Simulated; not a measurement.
# In8, a composed functional: a self-consistent calculation at fixed positions

Program: an electronic-structure code (development build), plane waves with its own PAW datasets. The cell is a known structure type with other elements put in, then strained and with its atoms displaced. It was generated, and needn't be a real material.

## Input

Lengths are in Å, energies in eV and positions fractional. Keys for the starting density, mixing and convergence are left out.

```yaml
crystal:
  lattice:
    - [4.849348, -0.032204, -0.05192]
    - [-0.033322, 5.161751, -0.133052]
    - [-0.073246, -0.181405, 6.705786]
  atoms:
    - { symbol: In, position: [0.216065, 0.181229, 0.050641] }
    - { symbol: In, position: [0.241552, 0.324185, 0.547337] }
    - { symbol: In, position: [0.757086, 0.835554, 0.997973] }
    - { symbol: In, position: [0.773863, 0.682543, 0.471987] }
    - { symbol: In, position: [0.258902, 0.822097, 0.32401] }
    - { symbol: In, position: [0.177613, 0.612543, 0.80031] }
    - { symbol: In, position: [0.707588, 0.142171, 0.67791] }
    - { symbol: In, position: [0.778125, 0.270993, 0.178711] }
kpoints:
  mp_grid: { grid: [4, 4, 3], shift: [0.5, 0.0, 0.0] }
magnetization:
  spin_polarized: false
scf:
  occupations: { method: cold, width: 0.1247 }
  lower_state_search: "off"
hamiltonian:
  pseudopotentials: { kind: paw }
  xc: { exchange: slater, correlation: lda }
basis:
  ecutwfc: 420
```

## Result

- Free energy: -43651.4698 eV per cell, -5456.4337 eV per atom (its zero depends on the PAW datasets)
- Energy extrapolated to zero smearing: -43651.4705 eV per cell
- Valence electrons: 104
- k-points at the start of the run: 24
- Spin: not polarised

Electrons near each atom are the smooth valence density's integral over a sphere (radii in Å: In 1.40). The spheres may overlap, only waves up to 11 Å⁻¹ are summed, and the values aren't ionic charges.

| Atom | Electrons |
|---|---|
| In 1 | 11.85 |
| In 2 | 11.97 |
| In 3 | 11.77 |
| In 4 | 11.73 |
| In 5 | 11.69 |
| In 6 | 11.89 |
| In 7 | 11.70 |
| In 8 | 11.88 |

Long-wave Fourier components of the smooth valence density, as its integral over the cell times exp(-iG·r), in electrons:

| h k l | d, Å | Re | Im |
|---|---|---|---|
| 0 0 1 | 6.698 | -1.51 | -1.46 |
| 0 1 0 | 5.156 | 2.56 | -2.66 |
| 1 0 0 | 4.848 | 7.72 | 0.67 |
| 0 1 -1 | 4.194 | 8.21 | 2.68 |
| 0 1 1 | 3.985 | 10.2 | -8.86 |
| 1 0 -1 | 3.969 | 2.52 | 2.14 |
| 1 0 1 | 3.887 | 4.84 | 2.02 |
| 1 -1 0 | 3.557 | -1.60 | 5.75 |
| 1 1 0 | 3.508 | -7.30 | 9.14 |
| 0 0 2 | 3.349 | 7.63 | -7.97 |
| 1 1 -1 | 3.176 | 22.2 | 5.00 |
| 1 -1 1 | 3.168 | -8.80 | 2.48 |
| 1 -1 -1 | 3.115 | 12.6 | 4.91 |
| 1 1 1 | 3.043 | -20.3 | -6.44 |

This state isn't known to be the ground state.
